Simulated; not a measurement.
# NiSnBi2S4, PBE: a self-consistent calculation at fixed positions

Program: an electronic-structure code (development build), plane waves with its own PAW datasets. The cell is a known structure type with other elements put in, then strained and with its atoms displaced. It was generated, and needn't be a real material.

## Input

Lengths are in Å, energies in eV and positions fractional. Keys for the starting density, mixing and convergence are left out.

```yaml
crystal:
  lattice:
    - [5.7e-05, 6.082081, 0.000102]
    - [6.082005, 5.7e-05, 4.1e-05]
    - [3.040992, 3.040971, -5.806576]
  atoms:
    - { symbol: Ni, position: [0.977028, 0.985822, 0.002652] }
    - { symbol: Sn, position: [0.486867, 0.494932, 0.00598] }
    - { symbol: Bi, position: [0.240348, 0.751625, 0.481023] }
    - { symbol: Bi, position: [0.733527, 0.265064, 0.497063] }
    - { symbol: S, position: [0.378583, 0.39276, 0.74344] }
    - { symbol: S, position: [0.610411, 0.119391, 0.268519] }
    - { symbol: S, position: [0.886574, 0.870034, 0.748578] }
    - { symbol: S, position: [0.12443, 0.637818, 0.258677] }
kpoints:
  mp_grid: { grid: [4, 4, 3], shift: [0.0, 0.0, 0.5] }
magnetization:
  spin_polarized: false
scf:
  occupations: { method: fermi_dirac }
  lower_state_search: "off"
hamiltonian:
  pseudopotentials: { kind: paw }
  xc: pbe
basis:
  ecutwfc: 420
```

## Result

- Free energy: -40263.0089 eV per cell, -5032.8761 eV per atom (its zero depends on the PAW datasets)
- Energy extrapolated to zero smearing: -40262.9168 eV per cell
- Valence electrons: 86
- k-points at the start of the run: 26
- Spin: not polarised

Electrons near each atom are the smooth valence density's integral over a sphere (radii in Å: Ni 1.38, Sn 1.40, Bi 1.40, S 1.32). The spheres may overlap, only waves up to 11 Å⁻¹ are summed, and the values aren't ionic charges.

| Atom | Electrons |
|---|---|
| Ni 1 | 17.08 |
| Sn 2 | 12.18 |
| Bi 3 | 12.96 |
| Bi 4 | 12.82 |
| S 5 | 5.38 |
| S 6 | 5.39 |
| S 7 | 5.33 |
| S 8 | 5.49 |

Long-wave Fourier components of the smooth valence density, as its integral over the cell times exp(-iG·r), in electrons:

| h k l | d, Å | Re | Im |
|---|---|---|---|
| 0 0 1 | 5.807 | 2.88 | -2.34 |
| 1 0 0 | 5.388 | 4.20 | 0.91 |
| 0 1 0 | 5.388 | 3.85 | 2.03 |
| 1 0 1 | 5.388 | 4.38 | 1.85 |
| 0 1 1 | 5.388 | 6.89 | 0.74 |
| 1 1 1 | 4.301 | 4.51 | 2.11 |
| 1 -1 0 | 4.301 | 4.99 | -2.06 |
| 1 1 0 | 3.456 | 41.4 | 17.9 |
| 1 -1 -1 | 3.456 | 42.0 | -9.99 |
| 1 1 2 | 3.456 | 39.5 | -6.84 |
| 1 -1 1 | 3.456 | 41.0 | 17.3 |
| 1 0 -1 | 3.266 | 6.86 | 0.94 |
| 0 1 -1 | 3.266 | 5.23 | 1.57 |
| 0 1 2 | 3.266 | 3.23 | 0.84 |

This state isn't known to be the ground state.
